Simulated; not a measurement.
# Pb2O7N2F2, r2SCAN: a self-consistent calculation at fixed positions

Program: an electronic-structure code (development build), plane waves with its own PAW datasets. The cell is strained, with displaced atoms. It was generated, and needn't be a real material.

## Input

Lengths are in Å, energies in eV and positions fractional. Keys for the starting density, mixing and convergence are left out.

```yaml
crystal:
  lattice:
    - [-5.289883, -0.008304, -0.033425]
    - [0.031729, -0.015787, 4.727924]
    - [0.027955, 7.942261, 2.339747]
  atoms:
    - { symbol: Pb, position: [0.99247, 0.150377, 0.749266] }
    - { symbol: Pb, position: [0.003137, 0.859236, 0.245563] }
    - { symbol: O, position: [0.51, 0.299026, 0.739951] }
    - { symbol: O, position: [0.54081, 0.023469, 0.242757] }
    - { symbol: O, position: [0.326394, 0.680378, 0.616668] }
    - { symbol: O, position: [0.737411, 0.264912, 0.393177] }
    - { symbol: O, position: [0.686868, 0.698363, 0.632641] }
    - { symbol: O, position: [0.282364, 0.274059, 0.367541] }
    - { symbol: "N", position: [0.505617, 0.561602, 0.675312] }
    - { symbol: "N", position: [0.525343, 0.201906, 0.323605] }
    - { symbol: F, position: [0.73748, 0.784549, 0.009411] }
    - { symbol: F, position: [0.238787, 0.783397, 8.8e-05] }
    - { symbol: O, position: [0.999873, 0.284271, 0.010878] }
kpoints:
  mp_grid: { grid: [4, 4, 3], shift: [0.0, 0.5, 0.5] }
magnetization:
  spin_polarized: false
scf:
  occupations: { method: fermi_dirac }
  lower_state_search: "off"
hamiltonian:
  pseudopotentials: { kind: paw }
  xc: r2scan
basis:
  ecutwfc: 500
```

## Result

- Free energy: -30192.8097 eV per cell, -2322.5238 eV per atom (its zero depends on the PAW datasets)
- Energy extrapolated to zero smearing: -30192.6459 eV per cell
- Valence electrons: 94
- k-points at the start of the run: 24
- Spin: not polarised

Electrons near each atom are the smooth valence density's integral over a sphere (radii in Å: Pb 1.40, O 0.95, N 1.02, F 0.96). The spheres may overlap, only waves up to 11 Å⁻¹ are summed, and the values aren't ionic charges.

| Atom | Electrons |
|---|---|
| Pb 1 | 11.67 |
| Pb 2 | 11.70 |
| O 3 | 6.10 |
| O 4 | 6.02 |
| O 5 | 6.27 |
| O 6 | 5.81 |
| O 7 | 6.25 |
| O 8 | 5.66 |
| N 9 | 7.82 |
| N 10 | 6.17 |
| F 11 | 6.56 |
| F 12 | 6.56 |
| O 13 | 5.30 |

Long-wave Fourier components of the smooth valence density, as its integral over the cell times exp(-iG·r), in electrons:

| h k l | d, Å | Re | Im |
|---|---|---|---|
| 0 0 1 | 7.950 | -0.93 | -0.59 |
| 1 0 0 | 5.290 | 2.17 | 3.06 |
| 0 1 0 | 4.540 | 9.89 | -1.77 |
| 0 1 1 | 4.524 | 8.50 | -3.67 |
| 1 0 -1 | 4.410 | 12.9 | 1.92 |
| 1 0 1 | 4.397 | 13.0 | -3.35 |
| 0 0 2 | 3.975 | -14.7 | -3.26 |
| 0 1 -1 | 3.539 | 5.36 | 20.6 |
| 0 1 2 | 3.517 | 10.3 | 17.9 |
| 1 -1 0 | 3.465 | 8.67 | 2.26 |
| 1 -1 -1 | 3.461 | 12.6 | -6.55 |
| 1 1 0 | 3.425 | 10.8 | 1.65 |
| 1 1 1 | 3.415 | 13.5 | 5.81 |
| 1 0 -2 | 3.183 | 0.42 | -3.97 |

This state isn't known to be the ground state.
